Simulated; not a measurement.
# BiKH2, PBE: a self-consistent calculation at fixed positions

Program: an electronic-structure code (development build), plane waves with its own PAW datasets. The cell is a known structure type with other elements put in, then strained and with its atoms displaced. It was generated, and needn't be a real material.

## Input

Lengths are in Å, energies in eV and positions fractional. Keys for the starting density, mixing and convergence are left out.

```yaml
crystal:
  lattice:
    - [1.781801, 3.122725, 0.075607]
    - [-1.93186, 3.209361, 0.036524]
    - [0.119721, -1.995237, 6.732016]
  atoms:
    - { symbol: Bi, position: [0.041496, 0.95262, 0.00164], spin: 0.25 }
    - { symbol: K, position: [0.428539, 0.526533, 0.492974], spin: 0.25 }
    - { symbol: H, position: [0.764752, 0.701264, 0.21305], spin: 0.25 }
    - { symbol: H, position: [0.319893, 0.262193, 0.777835], spin: 0.25 }
kpoints:
  mp_grid: { grid: [6, 6, 3], shift: [0.5, 0.0, 0.5] }
magnetization:
  spin_polarized: true
scf:
  occupations: { method: fermi_dirac, width: 0.065 }
hamiltonian:
  pseudopotentials: { kind: paw }
  xc: pbe
basis:
  ecutwfc: 420
total_charge: 1.0
```

## Result

- Free energy: -13971.1682 eV per cell, -3492.7921 eV per atom (its zero depends on the PAW datasets)
- Energy extrapolated to zero smearing: -13971.1582 eV per cell
- Valence electrons: 25
- k-points at the start of the run: 54
- Spin: collinear, with every site's spin moment under 0.01 μB

Electrons near each atom are the smooth valence density's integral over a sphere (radii in Å: Bi 1.40, K 1.40, H 0.66). The spheres may overlap, only waves up to 11 Å⁻¹ are summed, and the values aren't ionic charges.

| Atom | Electrons |
|---|---|
| Bi 1 | 12.46 |
| K 2 | 7.79 |
| H 3 | 0.53 |
| H 4 | 0.52 |

Long-wave Fourier components of the smooth valence density, as its integral over the cell times exp(-iG·r), in electrons:

| h k l | d, Å | Re | Im |
|---|---|---|---|
| 0 0 1 | 6.765 | 5.51 | -0.46 |
| 0 0 2 | 3.382 | 12.8 | 0.23 |
| 0 1 0 | 3.226 | 2.47 | 3.34 |
| 1 0 0 | 3.116 | 2.92 | -4.32 |
| 0 1 -1 | 3.112 | 11.5 | 1.25 |
| 1 1 -1 | 3.107 | 3.26 | -0.89 |
| 1 1 0 | 3.050 | 11.6 | 1.93 |
| 1 0 -1 | 2.966 | 10.8 | 0.45 |
| 0 1 1 | 2.746 | 12.6 | 1.59 |
| 1 0 1 | 2.712 | 11.9 | 0.02 |
| 1 1 -2 | 2.642 | 12.3 | 0.99 |
| 0 1 -2 | 2.547 | 1.75 | 3.08 |
| 1 1 1 | 2.538 | 1.74 | -1.11 |
| 1 0 -2 | 2.439 | 1.85 | -2.79 |

This state isn't known to be the ground state.
